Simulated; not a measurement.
# Li2Be2B2O6, PBE: a self-consistent calculation at fixed positions

Program: an electronic-structure code (development build), plane waves with its own PAW datasets. The cell is strained, with displaced atoms. It was generated, and needn't be a real material.

## Input

Lengths are in Å, energies in eV and positions fractional. Keys for the starting density, mixing and convergence are left out.

```yaml
crystal:
  lattice:
    - [4.697178, 0.042492, 0.045818]
    - [2.342977, 4.144385, -0.006988]
    - [1.915602, 1.478439, 5.370413]
  atoms:
    - { symbol: Li, position: [0.729718, 0.145044, 0.156925] }
    - { symbol: Li, position: [0.256623, 0.860177, 0.844625] }
    - { symbol: Be, position: [0.358648, 0.716521, 0.342456] }
    - { symbol: Be, position: [0.622248, 0.275162, 0.662386] }
    - { symbol: B, position: [0.073267, 0.397193, 0.270773] }
    - { symbol: B, position: [0.924834, 0.600113, 0.731599] }
    - { symbol: O, position: [0.12439, 0.694137, 0.19987] }
    - { symbol: O, position: [0.870097, 0.32282, 0.78759] }
    - { symbol: O, position: [0.311858, 0.109186, 0.263194] }
    - { symbol: O, position: [0.676662, 0.893684, 0.747702] }
    - { symbol: O, position: [0.255277, 0.579905, 0.660085] }
    - { symbol: O, position: [0.737582, 0.424203, 0.342265] }
kpoints:
  mp_grid: { grid: [5, 5, 4], shift: [0.5, 0.0, 0.0] }
magnetization:
  spin_polarized: false
scf:
  occupations: { method: fermi_dirac }
  lower_state_search: "off"
hamiltonian:
  pseudopotentials: { kind: paw }
  xc: pbe
basis:
  ecutwfc: 420
```

## Result

- Free energy: -4326.1578 eV per cell, -360.5132 eV per atom (its zero depends on the PAW datasets)
- Energy extrapolated to zero smearing: -4326.1578 eV per cell
- Valence electrons: 52
- k-points at the start of the run: 51
- Spin: not polarised

Electrons near each atom are the smooth valence density's integral over a sphere (radii in Å: Li 1.40, Be 1.31, B 1.15, O 0.95). The spheres may overlap, only waves up to 11 Å⁻¹ are summed, and the values aren't ionic charges.

| Atom | Electrons |
|---|---|
| Li 1 | 3.50 |
| Li 2 | 3.59 |
| Be 3 | 4.14 |
| Be 4 | 4.19 |
| B 5 | 5.37 |
| B 6 | 5.48 |
| O 7 | 5.90 |
| O 8 | 5.93 |
| O 9 | 6.02 |
| O 10 | 6.00 |
| O 11 | 5.97 |
| O 12 | 5.95 |

Long-wave Fourier components of the smooth valence density, as its integral over the cell times exp(-iG·r), in electrons:

| h k l | d, Å | Re | Im |
|---|---|---|---|
| 0 0 1 | 5.362 | -2.70 | 0.19 |
| 1 0 0 | 3.999 | 3.78 | -0.10 |
| 0 1 0 | 3.985 | -5.35 | 0.20 |
| 1 1 1 | 3.910 | -1.70 | 0.02 |
| 1 1 0 | 3.732 | 1.43 | -0.20 |
| 0 1 1 | 3.682 | 0.64 | 0.22 |
| 1 0 1 | 3.533 | -3.99 | -0.07 |
| 1 0 -1 | 2.955 | 7.46 | 0.11 |
| 0 1 -1 | 2.866 | 8.72 | 0.86 |
| 1 1 2 | 2.789 | 17.9 | -0.27 |
| 0 0 2 | 2.681 | -22.6 | 0.10 |
| 1 1 -1 | 2.601 | 1.13 | 0.79 |
| 0 1 2 | 2.547 | 5.00 | 0.54 |
| 1 0 2 | 2.445 | -8.05 | -0.76 |

This state isn't known to be the ground state.
